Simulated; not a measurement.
# Ag2Co2S4, r2SCAN with spin-orbit coupling: a self-consistent calculation at fixed positions

Program: an electronic-structure code (development build), plane waves with its own PAW datasets. The cell is a known structure type with other elements put in, then strained and with its atoms displaced. It was generated, and needn't be a real material.

## Input

Lengths are in Å, energies in eV and positions fractional. Keys for the starting density, mixing and convergence are left out.

```yaml
crystal:
  lattice:
    - [0.014056, 5.266862, -0.062368]
    - [5.415658, 0.014056, 0.002456]
    - [2.712407, 2.702676, -5.290494]
  atoms:
    - { symbol: Ag, position: [0.011202, 0.003319, 0.9951] }
    - { symbol: Ag, position: [0.754669, 0.25466, 0.499224] }
    - { symbol: Co, position: [0.485811, 0.486764, 0.000238] }
    - { symbol: Co, position: [0.262843, 0.739197, 0.507809] }
    - { symbol: S, position: [0.372575, 0.402457, 0.753314] }
    - { symbol: S, position: [0.580335, 0.124988, 0.247206] }
    - { symbol: S, position: [0.868496, 0.820012, 0.760785] }
    - { symbol: S, position: [0.169816, 0.617588, 0.252446] }
kpoints:
  mp_grid: { grid: [4, 4, 4], shift: [0.0, 0.5, 0.0] }
magnetization:
  noncollinear: true
  spin_orbit: true
scf:
  occupations: { method: fermi_dirac }
hamiltonian:
  pseudopotentials: { kind: paw_fr }
  xc: r2scan
basis:
  ecutwfc: 500
```

## Result

- Free energy: -29075.9601 eV per cell, -3634.4950 eV per atom (its zero depends on the PAW datasets)
- Energy extrapolated to zero smearing: -29075.8349 eV per cell
- Valence electrons: 96
- k-points at the start of the run: 32
- Spin: spinor wavefunctions, with every site's spin moment under 0.01 μB

Electrons near each atom are the smooth valence density's integral over a sphere (radii in Å: Ag 1.40, Co 1.39, S 1.32). The spheres may overlap, only waves up to 11 Å⁻¹ are summed, and the values aren't ionic charges.

| Atom | Electrons |
|---|---|
| Ag 1 | 18.23 |
| Ag 2 | 18.21 |
| Co 3 | 17.15 |
| Co 4 | 17.02 |
| S 5 | 5.65 |
| S 6 | 5.51 |
| S 7 | 5.46 |
| S 8 | 5.52 |

Long-wave Fourier components of the smooth valence density, as its integral over the cell times exp(-iG·r), in electrons:

| h k l | d, Å | Re | Im |
|---|---|---|---|
| 0 0 1 | 5.259 | 0.43 | 1.13 |
| 0 1 0 | 4.817 | -2.20 | -1.37 |
| 0 1 1 | 4.813 | 0.36 | -1.43 |
| 1 0 1 | 4.754 | 0.89 | -1.23 |
| 1 0 0 | 4.665 | -1.43 | -2.94 |
| 1 1 1 | 3.785 | -0.21 | 2.79 |
| 1 -1 0 | 3.765 | 0.23 | 1.17 |
| 1 1 2 | 3.096 | 51.2 | -10.8 |
| 1 -1 1 | 3.087 | 51.6 | 7.75 |
| 1 1 0 | 3.049 | 49.8 | 10.3 |
| 1 -1 -1 | 3.036 | 50.4 | -12.5 |
| 1 0 2 | 2.951 | -0.88 | 0.31 |
| 0 1 -1 | 2.945 | 2.95 | -0.59 |
| 0 1 2 | 2.942 | 0.94 | -1.31 |

A later search on this cell and these settings reached a lower state, so the state above isn't the ground state.
